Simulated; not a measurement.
# Co6W2, a composed functional: a self-consistent calculation at fixed positions

Program: an electronic-structure code (development build), plane waves with its own PAW datasets. The cell is a known structure type with other elements put in, then strained and with its atoms displaced. It was generated, and needn't be a real material.

## Input

Lengths are in Å, energies in eV and positions fractional. Keys for the starting density, mixing and convergence are left out.

```yaml
crystal:
  lattice:
    - [4.985064, 0.021328, -0.026057]
    - [0.017807, 4.241653, 0.065999]
    - [-0.022887, 0.069434, 4.308829]
  atoms:
    - { symbol: Co, position: [0.255995, 0.005953, 0.153385] }
    - { symbol: Co, position: [0.743851, 0.99313, 0.1663] }
    - { symbol: Co, position: [0.742621, 0.469341, 0.84423] }
    - { symbol: Co, position: [0.242081, 0.500548, 0.854111] }
    - { symbol: Co, position: [0.999589, 0.506347, 0.351073] }
    - { symbol: Co, position: [0.526385, 0.009995, 0.663475] }
    - { symbol: W, position: [0.995365, 0.011058, 0.634973] }
    - { symbol: W, position: [0.482981, 0.49641, 0.34152] }
kpoints:
  mp_grid: { grid: [2, 3, 3], shift: [0, 0, 0] }
magnetization:
  spin_polarized: false
scf:
  occupations: { method: fermi_dirac }
hamiltonian:
  pseudopotentials: { kind: paw }
  xc:
    exchange: pbe
    correlation: pbe
    exx: [{ coeff: 0.232, omega: 0.94 }, { coeff: 0.058 }]
basis:
  ecutwfc: 420
```

## Result

The hybrid ran on the mesh above. Its free energy and density were then corrected to a 4×4×4 mesh, by adding the change that a PBE run showed between the two meshes.

- Free energy: -51513.5971 eV per cell, -6439.1996 eV per atom (its zero depends on the PAW datasets)
- Valence electrons: 130
- k-points at the start of the run: 10
- Spin: not polarised

Electrons near each atom are the smooth valence density's integral over a sphere (radii in Å: Co 1.39, W 1.40). The spheres may overlap, only waves up to 11 Å⁻¹ are summed, and the values aren't ionic charges.

| Atom | Electrons |
|---|---|
| Co 1 | 17.41 |
| Co 2 | 17.43 |
| Co 3 | 17.35 |
| Co 4 | 17.41 |
| Co 5 | 17.52 |
| Co 6 | 17.47 |
| W 7 | 12.84 |
| W 8 | 12.84 |

Long-wave Fourier components of the smooth valence density, as its integral over the cell times exp(-iG·r), in electrons:

| h k l | d, Å | Re | Im |
|---|---|---|---|
| 1 0 0 | 4.985 | -0.83 | 1.69 |
| 0 0 1 | 4.307 | 4.42 | -1.08 |
| 0 1 0 | 4.240 | 0.20 | -3.91 |
| 1 0 -1 | 3.276 | 0.10 | 5.77 |
| 1 1 0 | 3.244 | -9.66 | 4.57 |
| 1 0 1 | 3.242 | -5.18 | -10.6 |
| 1 -1 0 | 3.216 | -13.0 | 2.39 |
| 0 1 1 | 3.071 | 2.46 | -9.88 |
| 0 1 -1 | 2.975 | -4.34 | 8.43 |
| 1 -1 -1 | 2.616 | 4.97 | 1.89 |
| 1 1 1 | 2.613 | 5.36 | 0.62 |
| 1 1 -1 | 2.570 | 6.24 | -4.50 |
| 1 -1 1 | 2.539 | 3.84 | -4.11 |
| 2 0 0 | 2.492 | -11.8 | -4.30 |

This state isn't known to be the ground state.
